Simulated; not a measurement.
# Ir3Se, a composed functional: a self-consistent calculation at fixed positions

Program: an electronic-structure code (development build), plane waves with its own PAW datasets. The cell is a known structure type with other elements put in, at an estimated volume. It was generated, and needn't be a real material.

## Input

Lengths are in Å, energies in eV and positions fractional. Keys for the starting density, mixing and convergence are left out.

```yaml
crystal:
  lattice:
    - [4.01523127, 0.0, 0.0]
    - [0.0, 4.01523127, 0.0]
    - [0.0, 0.0, 4.01523127]
  atoms:
    - { symbol: Ir, position: [0.0, 0.5, 0.5] }
    - { symbol: Ir, position: [0.5, 0.0, 0.5] }
    - { symbol: Ir, position: [0.5, 0.5, 0.0] }
    - { symbol: Se, position: [0.0, 0.0, 0.0] }
kpoints:
  mp_grid: { grid: [5, 5, 5], shift: [0.0, 0.0, 0.0] }
magnetization:
  spin_polarized: false
scf:
  occupations: { method: fermi_dirac }
  lower_state_search: "off"
hamiltonian:
  pseudopotentials: { kind: paw }
  xc:
    exchange: { pbe: { weight: 1.0, kappa: 0.547, mu: 0.2652 } }
    correlation: { pbe: { weight: 1.0, beta: 0.0544 } }
basis:
  ecutwfc: 420
```

## Result

- Free energy: -41474.5518 eV per cell, -10368.6380 eV per atom (its zero depends on the PAW datasets)
- Energy extrapolated to zero smearing: -41474.4879 eV per cell
- Valence electrons: 67
- k-points at the start of the run: 10
- Spin: not polarised

Electrons near each atom are the smooth valence density's integral over a sphere (radii in Å: Ir 1.40, Se 1.40). The spheres may overlap, only waves up to 11 Å⁻¹ are summed, and the values aren't ionic charges.

| Atom | Electrons |
|---|---|
| Ir 1 | 15.87 |
| Ir 2 | 15.87 |
| Ir 3 | 15.87 |
| Se 4 | 14.93 |

Long-wave Fourier components of the smooth valence density, as its integral over the cell times exp(-iG·r), in electrons:

| h k l | d, Å | Re | Im |
|---|---|---|---|
| 0 0 1 | 4.015 | 0.08 | 0.00 |
| 0 1 0 | 4.015 | 0.08 | 0.00 |
| 1 0 0 | 4.015 | 0.08 | 0.00 |
| 0 1 1 | 2.839 | 1.01 | 0.00 |
| 0 1 -1 | 2.839 | 1.01 | 0.00 |
| 1 0 1 | 2.839 | 1.01 | 0.00 |
| 1 0 -1 | 2.839 | 1.01 | 0.00 |
| 1 1 0 | 2.839 | 1.01 | 0.00 |
| 1 -1 0 | 2.839 | 1.01 | 0.00 |
| 1 1 1 | 2.318 | 30.6 | 0.00 |
| 1 1 -1 | 2.318 | 30.6 | 0.00 |
| 1 -1 1 | 2.318 | 30.6 | 0.00 |
| 1 -1 -1 | 2.318 | 30.6 | 0.00 |
| 0 0 2 | 2.008 | 25.0 | 0.00 |

This state isn't known to be the ground state.
